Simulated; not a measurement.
# Rb2Al2F8, PBE: a self-consistent calculation at fixed positions

Program: an electronic-structure code (development build), plane waves with its own PAW datasets. The cell is strained, with displaced atoms. It was generated, and needn't be a real material.

## Input

Lengths are in Å, energies in eV and positions fractional. Keys for the starting density, mixing and convergence are left out.

```yaml
crystal:
  lattice:
    - [5.139415, -0.114977, -0.000908]
    - [-0.114977, 5.155396, -0.095849]
    - [-0.001113, -0.117531, 6.256001]
  atoms:
    - { symbol: Rb, position: [0.998255, 0.49944, 0.497852] }
    - { symbol: Rb, position: [0.502617, 0.003952, 0.498089] }
    - { symbol: Al, position: [0.005829, 0.00094, 0.999377] }
    - { symbol: Al, position: [0.499292, 0.508924, 0.997667] }
    - { symbol: F, position: [0.290809, 0.222207, 0.001009] }
    - { symbol: F, position: [0.780181, 0.289608, 0.993721] }
    - { symbol: F, position: [0.720093, 0.774321, 0.002802] }
    - { symbol: F, position: [0.215538, 0.714393, 0.002831] }
    - { symbol: F, position: [0.994326, 0.995792, 0.280636] }
    - { symbol: F, position: [0.500857, 0.498414, 0.726553] }
    - { symbol: F, position: [0.992961, 0.000918, 0.724122] }
    - { symbol: F, position: [0.491496, 0.496649, 0.280792] }
kpoints:
  mp_grid: { grid: [4, 4, 3], shift: [0.0, 0.5, 0.5] }
magnetization:
  spin_polarized: false
scf:
  occupations: { method: fermi_dirac }
  lower_state_search: "off"
hamiltonian:
  pseudopotentials: { kind: paw }
  xc: pbe
basis:
  ecutwfc: 420
```

## Result

- Free energy: -14094.0621 eV per cell, -1174.5052 eV per atom (its zero depends on the PAW datasets)
- Energy extrapolated to zero smearing: -14094.0621 eV per cell
- Valence electrons: 80
- k-points at the start of the run: 24
- Spin: not polarised

Electrons near each atom are the smooth valence density's integral over a sphere (radii in Å: Rb 1.40, Al 1.40, F 0.96). The spheres may overlap, only waves up to 11 Å⁻¹ are summed, and the values aren't ionic charges.

| Atom | Electrons |
|---|---|
| Rb 1 | 7.46 |
| Rb 2 | 7.46 |
| Al 3 | 4.57 |
| Al 4 | 5.20 |
| F 5 | 6.84 |
| F 6 | 6.79 |
| F 7 | 6.85 |
| F 8 | 6.81 |
| F 9 | 6.78 |
| F 10 | 6.80 |
| F 11 | 6.79 |
| F 12 | 6.78 |

Long-wave Fourier components of the smooth valence density, as its integral over the cell times exp(-iG·r), in electrons:

| h k l | d, Å | Re | Im |
|---|---|---|---|
| 0 0 1 | 6.253 | 11.3 | -0.08 |
| 0 1 0 | 5.149 | -0.97 | -0.14 |
| 1 0 0 | 5.136 | -0.26 | 0.49 |
| 0 1 -1 | 4.050 | -1.53 | 0.34 |
| 1 0 -1 | 3.972 | 0.37 | -0.09 |
| 1 0 1 | 3.966 | -1.01 | -0.07 |
| 0 1 1 | 3.904 | -0.43 | 0.18 |
| 1 -1 0 | 3.720 | 14.5 | -0.42 |
| 1 1 0 | 3.558 | 14.1 | 1.42 |
| 1 -1 1 | 3.234 | 5.41 | -0.82 |
| 1 -1 -1 | 3.161 | 5.01 | -0.71 |
| 1 1 -1 | 3.128 | 4.09 | -0.55 |
| 0 0 2 | 3.126 | 10.8 | 1.05 |
| 1 1 1 | 3.057 | 5.13 | 0.38 |

This state isn't known to be the ground state.
